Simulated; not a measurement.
# Si2Sn2O10Ca2, a composed functional: a self-consistent calculation at fixed positions

Program: an electronic-structure code (development build), plane waves with its own PAW datasets. The cell is disordered. It was generated, and needn't be a real material.

## Input

Lengths are in Å, energies in eV and positions fractional. Keys for the starting density, mixing and convergence are left out.

```yaml
crystal:
  lattice:
    - [5.994534, 0.254424, 0.256548]
    - [0.670963, 6.590506, 1.262963]
    - [0.31654, 0.680488, 5.473078]
  atoms:
    - { symbol: Si, position: [0.228282, 0.330828, 0.387189] }
    - { symbol: Si, position: [0.018718, 0.248358, 0.075101] }
    - { symbol: Sn, position: [0.642077, 0.80706, 0.627829] }
    - { symbol: Sn, position: [0.949881, 0.949778, 0.879945] }
    - { symbol: O, position: [0.260922, 0.748085, 0.734686] }
    - { symbol: O, position: [0.303966, 0.028529, 0.666869] }
    - { symbol: O, position: [0.279409, 0.881265, 0.293604] }
    - { symbol: O, position: [0.074424, 0.595164, 0.093388] }
    - { symbol: O, position: [0.576875, 0.929403, 0.188805] }
    - { symbol: O, position: [0.375753, 0.83981, 0.980207] }
    - { symbol: O, position: [0.720444, 0.121403, 0.301093] }
    - { symbol: O, position: [0.275404, 0.603554, 0.4953] }
    - { symbol: O, position: [0.047104, 0.45119, 0.684062] }
    - { symbol: O, position: [0.00889, 0.976733, 0.441485] }
    - { symbol: Ca, position: [0.654187, 0.527356, 0.236459] }
    - { symbol: Ca, position: [0.478834, 0.291175, 0.84546] }
kpoints:
  mp_grid: { grid: [3, 3, 4], shift: [0.0, 0.5, 0.0] }
magnetization:
  spin_polarized: false
scf:
  occupations: { method: fermi_dirac, width: 0.0146 }
  lower_state_search: "off"
hamiltonian:
  pseudopotentials: { kind: paw }
  xc: { exchange: r2scan, correlation: pbesol }
basis:
  ecutwfc: 500
```

## Result

- Free energy: -22697.1215 eV per cell, -1418.5701 eV per atom (its zero depends on the PAW datasets)
- Energy extrapolated to zero smearing: -22697.1183 eV per cell
- Valence electrons: 116
- k-points at the start of the run: 19
- Spin: not polarised

Electrons near each atom are the smooth valence density's integral over a sphere (radii in Å: Si 1.40, Sn 1.40, O 0.95, Ca 1.40). The spheres may overlap, only waves up to 11 Å⁻¹ are summed, and the values aren't ionic charges.

| Atom | Electrons |
|---|---|
| Si 1 | 3.17 |
| Si 2 | 3.19 |
| Sn 3 | 12.07 |
| Sn 4 | 12.10 |
| O 5 | 5.45 |
| O 6 | 5.58 |
| O 7 | 5.33 |
| O 8 | 5.53 |
| O 9 | 5.49 |
| O 10 | 5.48 |
| O 11 | 5.50 |
| O 12 | 5.44 |
| O 13 | 5.49 |
| O 14 | 5.48 |
| Ca 15 | 8.43 |
| Ca 16 | 8.36 |

Long-wave Fourier components of the smooth valence density, as its integral over the cell times exp(-iG·r), in electrons:

| h k l | d, Å | Re | Im |
|---|---|---|---|
| 0 1 0 | 6.360 | 16.7 | 20.3 |
| 1 0 0 | 5.927 | -3.78 | -6.76 |
| 0 0 1 | 5.239 | -1.28 | 6.77 |
| 0 1 1 | 4.817 | -2.80 | 0.88 |
| 1 1 0 | 4.629 | 5.30 | 1.15 |
| 1 -1 0 | 4.093 | -4.39 | 6.58 |
| 1 0 1 | 4.052 | 11.7 | 5.09 |
| 1 1 1 | 4.048 | -2.06 | -0.47 |
| 1 0 -1 | 3.810 | -6.44 | -1.32 |
| 0 1 -1 | 3.553 | 4.04 | -7.03 |
| 1 -1 -1 | 3.491 | -2.61 | -16.3 |
| 0 2 0 | 3.180 | 11.3 | 12.9 |
| 0 2 1 | 3.175 | -12.9 | -6.50 |
| 1 1 -1 | 3.083 | 7.16 | 8.97 |

This state isn't known to be the ground state.
